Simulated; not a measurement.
# O6Ba2YRh, PBE +U: a self-consistent calculation at fixed positions

Program: an electronic-structure code (development build), plane waves with its own PAW datasets. The cell is a known structure type with other elements put in, then strained and with its atoms displaced. It was generated, and needn't be a real material.

## Input

Lengths are in Å, energies in eV and positions fractional. Keys for the starting density, mixing and convergence are left out.

```yaml
crystal:
  lattice:
    - [-0.020581, 3.989377, 3.894445]
    - [4.07539, -0.05846, 3.932323]
    - [4.109135, 4.061002, -0.092206]
  atoms:
    - { symbol: O, position: [0.731882, 0.266403, 0.262753] }
    - { symbol: O, position: [0.259958, 0.73056, 0.274861] }
    - { symbol: O, position: [0.256633, 0.739536, 0.74381] }
    - { symbol: O, position: [0.728436, 0.267053, 0.72968] }
    - { symbol: O, position: [0.260769, 0.257692, 0.731563] }
    - { symbol: O, position: [0.739574, 0.731528, 0.258351] }
    - { symbol: Ba, position: [0.244361, 0.247729, 0.252686] }
    - { symbol: Ba, position: [0.747522, 0.748158, 0.748424] }
    - { symbol: "Y", position: [0.008112, 0.991848, 0.00603] }
    - { symbol: Rh, position: [0.48456, 0.512911, 0.500664], spin: 1.0 }
kpoints:
  mp_grid: { grid: [4, 4, 4], shift: [0.0, 0.0, 0.0] }
magnetization:
  spin_polarized: true
scf:
  occupations: { method: gaussian, width: 0.1517 }
hamiltonian:
  pseudopotentials: { kind: paw }
  xc: pbe
  hubbard:
    sites: [{ species: Rh, l: d, u_eff: 0.99 }]
    projectors: all-electron-ortho-atomic
basis:
  ecutwfc: 420
```

## Result

- Free energy: -25561.5048 eV per cell, -2556.1505 eV per atom (its zero depends on the PAW datasets)
- Energy extrapolated to zero smearing: -25561.4866 eV per cell
- Valence electrons: 84
- k-points at the start of the run: 36
- Spin: collinear
- Total spin moment of the cell: about 2.0 μB

Electrons near each atom are the smooth valence density's integral over a sphere (radii in Å: O 0.95, Ba 1.40, Y 1.40, Rh 1.40). The spheres may overlap, only waves up to 11 Å⁻¹ are summed, and the values aren't ionic charges. The spin moments are the program's own, from other spheres that don't overlap.

| Atom | Electrons | Spin moment, μB |
|---|---|---|
| O 1 | 5.70 | 0.08 |
| O 2 | 5.80 | 0.15 |
| O 3 | 5.74 | 0.11 |
| O 4 | 5.70 | 0.16 |
| O 5 | 5.77 | 0.12 |
| O 6 | 5.76 | 0.13 |
| Ba 7 | 7.44 | 0.01 |
| Ba 8 | 7.44 | 0.01 |
| Y 9 | 9.59 | -0.01 |
| Rh 10 | 17.56 | 0.80 |

Eigenvalues of the Hubbard occupation matrices (spin up; spin down):

- Rh 10 4d: 0.53 0.54 0.98 0.99 0.99; 0.51 0.51 0.63 0.69 0.73

Long-wave Fourier components of the smooth valence density, as its integral over the cell times exp(-iG·r), in electrons:

| h k l | d, Å | Re | Im |
|---|---|---|---|
| 0 0 1 | 4.739 | -9.06 | -0.22 |
| 0 1 0 | 4.687 | -8.76 | 1.41 |
| 1 0 0 | 4.626 | -8.21 | -1.71 |
| 1 1 1 | 4.594 | -8.49 | -0.52 |
| 0 1 1 | 4.102 | 19.5 | -0.08 |
| 1 0 1 | 4.053 | 19.7 | 0.57 |
| 1 1 0 | 3.958 | 19.5 | 0.10 |
| 1 1 2 | 2.887 | 13.1 | 0.81 |
| 1 -1 0 | 2.879 | 12.8 | 0.31 |
| 0 1 -1 | 2.879 | 13.0 | -0.40 |
| 1 0 -1 | 2.868 | 12.7 | 1.37 |
| 1 2 1 | 2.829 | 12.5 | -0.67 |
| 2 1 1 | 2.787 | 12.2 | 0.17 |
| 0 1 2 | 2.482 | -4.84 | 0.55 |

This state isn't known to be the ground state.
